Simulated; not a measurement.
# Sn4Sb4, PBE: a self-consistent calculation at fixed positions

Program: an electronic-structure code (development build), plane waves with its own PAW datasets. The cell is a known structure type with other elements put in, at an estimated volume. It was generated, and needn't be a real material.

## Input

Lengths are in Å, energies in eV and positions fractional. Keys for the starting density, mixing and convergence are left out.

```yaml
crystal:
  lattice:
    - [5.839474, 0.0, 0.0]
    - [0.0, 5.839474, 0.0]
    - [0.0, 0.0, 5.839474]
  atoms:
    - { symbol: Sn, position: [0.845, 0.845, 0.845] }
    - { symbol: Sn, position: [0.655, 0.155, 0.345] }
    - { symbol: Sn, position: [0.345, 0.655, 0.155] }
    - { symbol: Sn, position: [0.155, 0.345, 0.655] }
    - { symbol: Sb, position: [0.155, 0.155, 0.155] }
    - { symbol: Sb, position: [0.345, 0.845, 0.655] }
    - { symbol: Sb, position: [0.655, 0.345, 0.845] }
    - { symbol: Sb, position: [0.845, 0.655, 0.345] }
kpoints:
  mp_grid: { grid: [3, 3, 3], shift: [0.0, 0.0, 0.0] }
magnetization:
  spin_polarized: false
scf:
  occupations: { method: fermi_dirac }
  lower_state_search: "off"
hamiltonian:
  pseudopotentials: { kind: paw }
  xc: pbe
basis:
  ecutwfc: 420
```

## Result

- Free energy: -50033.0372 eV per cell, -6254.1296 eV per atom (its zero depends on the PAW datasets)
- Energy extrapolated to zero smearing: -50032.9284 eV per cell
- Valence electrons: 116
- k-points at the start of the run: 4
- Spin: not polarised

Electrons near each atom are the smooth valence density's integral over a sphere (radii in Å: Sn 1.40, Sb 1.40). The spheres may overlap, only waves up to 11 Å⁻¹ are summed, and the values aren't ionic charges.

| Atom | Electrons |
|---|---|
| Sn 1 | 12.20 |
| Sn 2 | 12.20 |
| Sn 3 | 12.20 |
| Sn 4 | 12.20 |
| Sb 5 | 13.07 |
| Sb 6 | 13.07 |
| Sb 7 | 13.07 |
| Sb 8 | 13.07 |

Long-wave Fourier components of the smooth valence density, as its integral over the cell times exp(-iG·r), in electrons:

| h k l | d, Å | Re | Im |
|---|---|---|---|
| 0 1 1 | 4.129 | 0.00 | -1.57 |
| 0 1 -1 | 4.129 | 0.00 | -1.57 |
| 1 0 1 | 4.129 | 0.00 | -1.57 |
| 1 0 -1 | 4.129 | 0.00 | 1.57 |
| 1 1 0 | 4.129 | 0.00 | -1.57 |
| 1 -1 0 | 4.129 | 0.00 | -1.57 |
| 1 1 1 | 3.371 | 13.2 | 1.76 |
| 1 1 -1 | 3.371 | 13.2 | -1.76 |
| 1 -1 1 | 3.371 | 13.2 | -1.76 |
| 1 -1 -1 | 3.371 | 13.2 | 1.76 |
| 0 0 2 | 2.920 | -24.4 | 0.00 |
| 0 2 0 | 2.920 | -24.4 | 0.00 |
| 2 0 0 | 2.920 | -24.4 | 0.00 |
| 0 1 2 | 2.611 | 0.00 | -1.39 |

This state isn't known to be the ground state.
